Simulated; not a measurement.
# In2S3, PBE: a self-consistent calculation at fixed positions

Program: an electronic-structure code (development build), plane waves with its own PAW datasets. The cell is a known structure type with other elements put in, at an estimated volume. It was generated, and needn't be a real material.

## Input

Lengths are in Å, energies in eV and positions fractional. Keys for the starting density, mixing and convergence are left out.

```yaml
crystal:
  lattice:
    - [1.963191, 3.400344, 0.0]
    - [-1.963191, 3.400344, 0.0]
    - [-1.963191, 1.133445, 9.297285]
  atoms:
    - { symbol: In, position: [0.718, 0.564, 0.154] }
    - { symbol: S, position: [0.818, 0.364, 0.454] }
    - { symbol: S, position: [0.525, 0.95, 0.575] }
    - { symbol: In, position: [0.242, 0.516, 0.726] }
    - { symbol: S, position: [0.0, 0.0, 0.0] }
kpoints:
  mp_grid: { grid: [5, 5, 2], shift: [0.0, 0.0, 0.0] }
magnetization:
  spin_polarized: false
scf:
  occupations: { method: fermi_dirac }
  lower_state_search: "off"
hamiltonian:
  pseudopotentials: { kind: paw }
  xc: pbe
basis:
  ecutwfc: 420
```

## Result

- Free energy: -13901.3229 eV per cell, -2780.2646 eV per atom (its zero depends on the PAW datasets)
- Energy extrapolated to zero smearing: -13901.2701 eV per cell
- Valence electrons: 44
- k-points at the start of the run: 18
- Spin: not polarised

Electrons near each atom are the smooth valence density's integral over a sphere (radii in Å: In 1.40, S 1.32). The spheres may overlap, only waves up to 11 Å⁻¹ are summed, and the values aren't ionic charges.

| Atom | Electrons |
|---|---|
| In 1 | 11.31 |
| S 2 | 5.12 |
| S 3 | 5.25 |
| In 4 | 11.35 |
| S 5 | 5.19 |

Long-wave Fourier components of the smooth valence density, as the integral over the cell of the density times exp(-iG·r), in electrons:

| h k l | d, Å | Re | Im |
|---|---|---|---|
| 0 0 1 | 9.297 | 0.36 | 2.93 |
| 0 0 2 | 4.649 | -2.77 | -13.3 |
| 0 1 1 | 3.375 | 0.15 | 3.14 |
| 1 1 0 | 3.375 | 0.15 | -3.13 |
| 1 0 0 | 3.375 | 0.15 | 3.13 |
| 0 1 0 | 3.304 | -11.6 | 2.74 |
| 1 0 -1 | 3.304 | -11.6 | 2.74 |
| 1 1 1 | 3.304 | -11.6 | -2.74 |
| 0 0 3 | 3.099 | -3.33 | -8.31 |
| 1 0 1 | 3.056 | 17.3 | 2.78 |
| 0 1 2 | 3.056 | 17.3 | 2.78 |
| 1 1 -1 | 3.056 | 17.3 | -2.78 |
| 0 1 -1 | 2.904 | -1.55 | 2.70 |
| 1 0 -2 | 2.904 | -1.54 | 2.70 |

This state isn't known to be the ground state.
